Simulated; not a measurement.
# Ho4As3, a composed functional: a self-consistent calculation at fixed positions

Program: an electronic-structure code (development build), plane waves with its own PAW datasets. The cell is a crystal's, with a point defect. It was generated, and needn't be a real material.

## Input

Lengths are in Å, energies in eV and positions fractional. Keys for the starting density, mixing and convergence are left out.

```yaml
crystal:
  lattice:
    - [-2.899979, 0.002396, 2.894932]
    - [2.896458, -5.800193, 2.88662]
    - [2.88978, 5.798306, 2.889524]
  atoms:
    - { symbol: Ho, position: [0.980005, 0.232599, 0.686434] }
    - { symbol: Ho, position: [0.924191, 0.729426, 0.263824] }
    - { symbol: Ho, position: [0.447949, 0.213715, 0.225194] }
    - { symbol: Ho, position: [0.528096, 0.784426, 0.747055] }
    - { symbol: As, position: [0.043543, 0.003578, 0.000731] }
    - { symbol: As, position: [0.957056, 0.545404, 0.503832] }
    - { symbol: As, position: [0.491644, 0.481641, 0.995067] }
kpoints:
  mp_grid: { grid: [5, 3, 3], shift: [0.5, 0.5, 0.0] }
magnetization:
  spin_polarized: false
scf:
  occupations: { method: fermi_dirac }
  lower_state_search: standard
hamiltonian:
  pseudopotentials: { kind: paw }
  xc: { exchange: r2scan, correlation: pbe }
basis:
  ecutwfc: 500
```

## Result

- Free energy: -59904.1265 eV per cell, -8557.7324 eV per atom (its zero depends on the PAW datasets)
- Energy extrapolated to zero smearing: -59903.3831 eV per cell
- Valence electrons: 129
- k-points at the start of the run: 23
- Spin: not polarised

Electrons near each atom are the smooth valence density's integral over a sphere (radii in Å: Ho 1.40, As 1.40). The spheres may overlap, only waves up to 11 Å⁻¹ are summed, and the values aren't ionic charges.

| Atom | Electrons |
|---|---|
| Ho 1 | 18.75 |
| Ho 2 | 18.92 |
| Ho 3 | 18.94 |
| Ho 4 | 18.87 |
| As 5 | 14.43 |
| As 6 | 14.41 |
| As 7 | 14.18 |

Long-wave Fourier components of the smooth valence density, as its integral over the cell times exp(-iG·r), in electrons:

| h k l | d, Å | Re | Im |
|---|---|---|---|
| 0 1 0 | 6.684 | -5.34 | 2.03 |
| 0 0 1 | 6.681 | 7.52 | -0.52 |
| 0 1 -1 | 5.799 | 13.7 | -6.50 |
| 1 0 0 | 4.098 | 10.4 | 6.36 |
| 0 1 1 | 4.088 | 11.0 | -0.23 |
| 1 -1 0 | 3.497 | 18.1 | -8.55 |
| 0 2 -1 | 3.496 | 31.1 | 7.48 |
| 0 1 -2 | 3.494 | 0.75 | -0.38 |
| 1 0 -1 | 3.494 | -17.5 | -8.30 |
| 1 0 1 | 3.492 | -22.2 | -9.15 |
| 1 1 0 | 3.490 | -8.14 | -4.63 |
| 1 -1 1 | 3.348 | -24.8 | -11.6 |
| 1 1 -1 | 3.345 | -19.8 | -8.30 |
| 0 2 0 | 3.342 | -23.5 | -11.1 |

This state isn't known to be the ground state.
